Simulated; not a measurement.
# CrMg15S16, PBE +U: a self-consistent calculation at fixed positions

Program: an electronic-structure code (development build), plane waves with its own PAW datasets. The cell is a crystal's, with a point defect. It was generated, and needn't be a real material.

## Input

Lengths are in Å, energies in eV and positions fractional. Keys for the starting density, mixing and convergence are left out.

```yaml
crystal:
  lattice:
    - [-5.22226452, 5.22226452, 5.22226452]
    - [5.22226452, -5.22226452, 5.22226452]
    - [5.22226452, 5.22226452, -5.22226452]
  atoms:
    - { symbol: Cr, position: [0.0, 0.0, 0.0], spin: 3.0 }
    - { symbol: Mg, position: [0.0, 0.25, 0.75] }
    - { symbol: Mg, position: [0.0, 0.5, 0.5] }
    - { symbol: Mg, position: [0.0, 0.75, 0.25] }
    - { symbol: Mg, position: [0.25, 0.0, 0.75] }
    - { symbol: Mg, position: [0.25, 0.25, 0.5] }
    - { symbol: Mg, position: [0.25, 0.5, 0.25] }
    - { symbol: Mg, position: [0.25, 0.75, 0.0] }
    - { symbol: Mg, position: [0.5, 0.0, 0.5] }
    - { symbol: Mg, position: [0.5, 0.25, 0.25] }
    - { symbol: Mg, position: [0.5, 0.5, 0.0] }
    - { symbol: Mg, position: [0.5, 0.75, 0.75] }
    - { symbol: Mg, position: [0.75, 0.0, 0.25] }
    - { symbol: Mg, position: [0.75, 0.25, 0.0] }
    - { symbol: Mg, position: [0.75, 0.5, 0.75] }
    - { symbol: Mg, position: [0.75, 0.75, 0.5] }
    - { symbol: S, position: [0.5, 0.5, 0.5] }
    - { symbol: S, position: [0.5, 0.75, 0.25] }
    - { symbol: S, position: [0.5, 0.0, 0.0] }
    - { symbol: S, position: [0.5, 0.25, 0.75] }
    - { symbol: S, position: [0.75, 0.5, 0.25] }
    - { symbol: S, position: [0.753302155, 0.753302155, 0.0] }
    - { symbol: S, position: [0.753302155, 0.0, 0.753302155] }
    - { symbol: S, position: [0.75, 0.25, 0.5] }
    - { symbol: S, position: [0.0, 0.5, 0.0] }
    - { symbol: S, position: [0.0, 0.753302155, 0.753302155] }
    - { symbol: S, position: [0.0, 0.0, 0.5] }
    - { symbol: S, position: [0.0, 0.246697845, 0.246697845] }
    - { symbol: S, position: [0.25, 0.5, 0.75] }
    - { symbol: S, position: [0.25, 0.75, 0.5] }
    - { symbol: S, position: [0.246697845, 0.0, 0.246697845] }
    - { symbol: S, position: [0.246697845, 0.246697845, 0.0] }
kpoints:
  mp_grid: { grid: [3, 3, 3], shift: [0.0, 0.0, 0.0] }
magnetization:
  spin_polarized: true
scf:
  occupations: { method: fermi_dirac }
hamiltonian:
  pseudopotentials: { kind: paw }
  xc: pbe
  hubbard:
    projectors: all-electron-ortho-atomic
    sites: [{ species: Cr, l: d, u_eff: 3.04 }]
basis:
  ecutwfc: 420
total_charge: 1
```

## Result

- Free energy: -46717.8363 eV per cell, -1459.9324 eV per atom (its zero depends on the PAW datasets)
- Energy extrapolated to zero smearing: -46717.8315 eV per cell
- Valence electrons: 259
- k-points at the start of the run: 4
- Spin: collinear

Electrons near each atom are the smooth valence density's integral over a sphere (radii in Å: Cr 1.40, Mg 1.40, S 1.32). The spheres may overlap, only waves up to 11 Å⁻¹ are summed, and the values aren't ionic charges. The spin moments are the program's own, from other spheres that don't overlap.

| Atom | Electrons | Spin moment, μB |
|---|---|---|
| Cr 1 | 12.89 | 3.21 |
| Mg 2 | 8.95 | 0.00 |
| Mg 3 | 8.92 | -0.01 |
| Mg 4 | 8.95 | 0.00 |
| Mg 5 | 8.95 | 0.00 |
| Mg 6 | 8.95 | 0.00 |
| Mg 7 | 8.95 | 0.00 |
| Mg 8 | 8.95 | 0.00 |
| Mg 9 | 8.92 | -0.01 |
| Mg 10 | 8.95 | 0.00 |
| Mg 11 | 8.92 | -0.01 |
| Mg 12 | 8.95 | 0.00 |
| Mg 13 | 8.95 | 0.00 |
| Mg 14 | 8.95 | 0.00 |
| Mg 15 | 8.95 | 0.00 |
| Mg 16 | 8.95 | 0.00 |
| S 17 | 5.44 | 0.00 |
| S 18 | 5.43 | -0.01 |
| S 19 | 5.44 | 0.00 |
| S 20 | 5.43 | -0.01 |
| S 21 | 5.43 | -0.01 |
| S 22 | 5.42 | -0.06 |
| S 23 | 5.42 | -0.06 |
| S 24 | 5.43 | -0.01 |
| S 25 | 5.44 | 0.00 |
| S 26 | 5.42 | -0.06 |
| S 27 | 5.44 | 0.00 |
| S 28 | 5.42 | -0.06 |
| S 29 | 5.43 | -0.01 |
| S 30 | 5.43 | -0.01 |
| S 31 | 5.42 | -0.06 |
| S 32 | 5.42 | -0.06 |

Eigenvalues of the Hubbard occupation matrices (spin up; spin down):

- Cr 1 3d: 0.53 0.53 0.99 0.99 0.99; 0.05 0.05 0.05 0.20 0.20

Long-wave Fourier components of the smooth valence density, as its integral over the cell times exp(-iG·r), in electrons:

| h k l | d, Å | Re | Im |
|---|---|---|---|
| 0 0 1 | 7.385 | 4.06 | 0.00 |
| 0 1 0 | 7.385 | 4.06 | 0.00 |
| 0 1 -1 | 7.385 | 4.06 | 0.00 |
| 1 0 0 | 7.385 | 4.06 | 0.00 |
| 1 0 -1 | 7.385 | 4.06 | 0.00 |
| 1 -1 0 | 7.385 | 4.06 | 0.00 |
| 1 1 -1 | 5.222 | 3.15 | 0.00 |
| 1 -1 1 | 5.222 | 3.15 | 0.00 |
| 1 -1 -1 | 5.222 | 3.15 | 0.00 |
| 0 1 1 | 4.264 | 3.44 | 0.00 |
| 0 1 -2 | 4.264 | 3.44 | 0.00 |
| 0 2 -1 | 4.264 | 3.44 | 0.00 |
| 1 0 1 | 4.264 | 3.44 | 0.00 |
| 1 0 -2 | 4.264 | 3.44 | 0.00 |

This state isn't known to be the ground state.
